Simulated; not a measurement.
# Se4Tl2Fe2, r2SCAN: a self-consistent calculation at fixed positions

Program: an electronic-structure code (development build), plane waves with its own PAW datasets. The cell is a slab in vacuum. It was generated, and needn't be a real material.

## Input

Lengths are in Å, energies in eV and positions fractional. Keys for the starting density, mixing and convergence are left out.

```yaml
crystal:
  lattice:
    - [9.136684, 0.0, 0.0]
    - [-2.827193, 9.751556, 0.0]
    - [0.0, 0.0, 18.72015602]
  atoms:
    - { symbol: Se, position: [0.548693, 0.26452, 0.52568585] }
    - { symbol: Se, position: [0.179617, 0.059283, 0.49212683] }
    - { symbol: Tl, position: [0.265429, 0.481992, 0.48337677] }
    - { symbol: Tl, position: [0.47904, 0.918377, 0.51655975] }
    - { symbol: Fe, position: [0.916514, 0.103246, 0.47642994] }
    - { symbol: Fe, position: [0.796534, 0.292986, 0.54411874] }
    - { symbol: Se, position: [0.683773, 0.698997, 0.54594396] }
    - { symbol: Se, position: [0.086868, 0.70805, 0.45405605] }
kpoints:
  mp_grid: { grid: [2, 2, 1], shift: [0.0, 0.0, 0.0] }
magnetization:
  spin_polarized: false
scf:
  occupations: { method: fermi_dirac }
  lower_state_search: "off"
hamiltonian:
  pseudopotentials: { kind: paw }
  xc: r2scan
efield:
  axis: 3
  dipole_correction: true
basis:
  ecutwfc: 500
```

## Result

- Free energy: -53786.7318 eV per cell, -6723.3415 eV per atom (its zero depends on the PAW datasets)
- Energy extrapolated to zero smearing: -53786.4208 eV per cell
- Valence electrons: 122
- k-points at the start of the run: 4
- Spin: not polarised

Electrons near each atom are the smooth valence density's integral over a sphere (radii in Å: Se 1.40, Tl 1.40, Fe 1.40). The spheres may overlap, only waves up to 11 Å⁻¹ are summed, and the values aren't ionic charges.

| Atom | Electrons |
|---|---|
| Se 1 | 14.85 |
| Se 2 | 14.67 |
| Tl 3 | 11.08 |
| Tl 4 | 11.08 |
| Fe 5 | 14.87 |
| Fe 6 | 15.13 |
| Se 7 | 14.60 |
| Se 8 | 14.60 |

Long-wave Fourier components of the smooth valence density, as its integral over the cell times exp(-iG·r), in electrons:

| h k l | d, Å | Re | Im |
|---|---|---|---|
| 0 0 1 | 18.720 | -118 | 3.75 |
| 0 1 0 | 9.752 | 10.8 | -10.7 |
| 0 0 2 | 9.360 | 106 | -6.93 |
| 1 0 0 | 8.775 | 3.63 | 5.84 |
| 0 1 1 | 8.649 | -6.92 | 9.38 |
| 0 1 -1 | 8.649 | -15.2 | 12.8 |
| 1 0 1 | 7.946 | -14.8 | -15.0 |
| 1 0 -1 | 7.946 | 8.15 | 4.88 |
| 1 -1 0 | 7.671 | -5.41 | -4.64 |
| 1 -1 1 | 7.098 | 6.02 | 4.41 |
| 1 -1 -1 | 7.098 | 3.88 | 4.11 |
| 0 1 2 | 6.753 | 4.12 | -8.74 |
| 0 1 -2 | 6.753 | 19.5 | -15.3 |
| 1 0 2 | 6.402 | 23.9 | 21.4 |

This state isn't known to be the ground state.
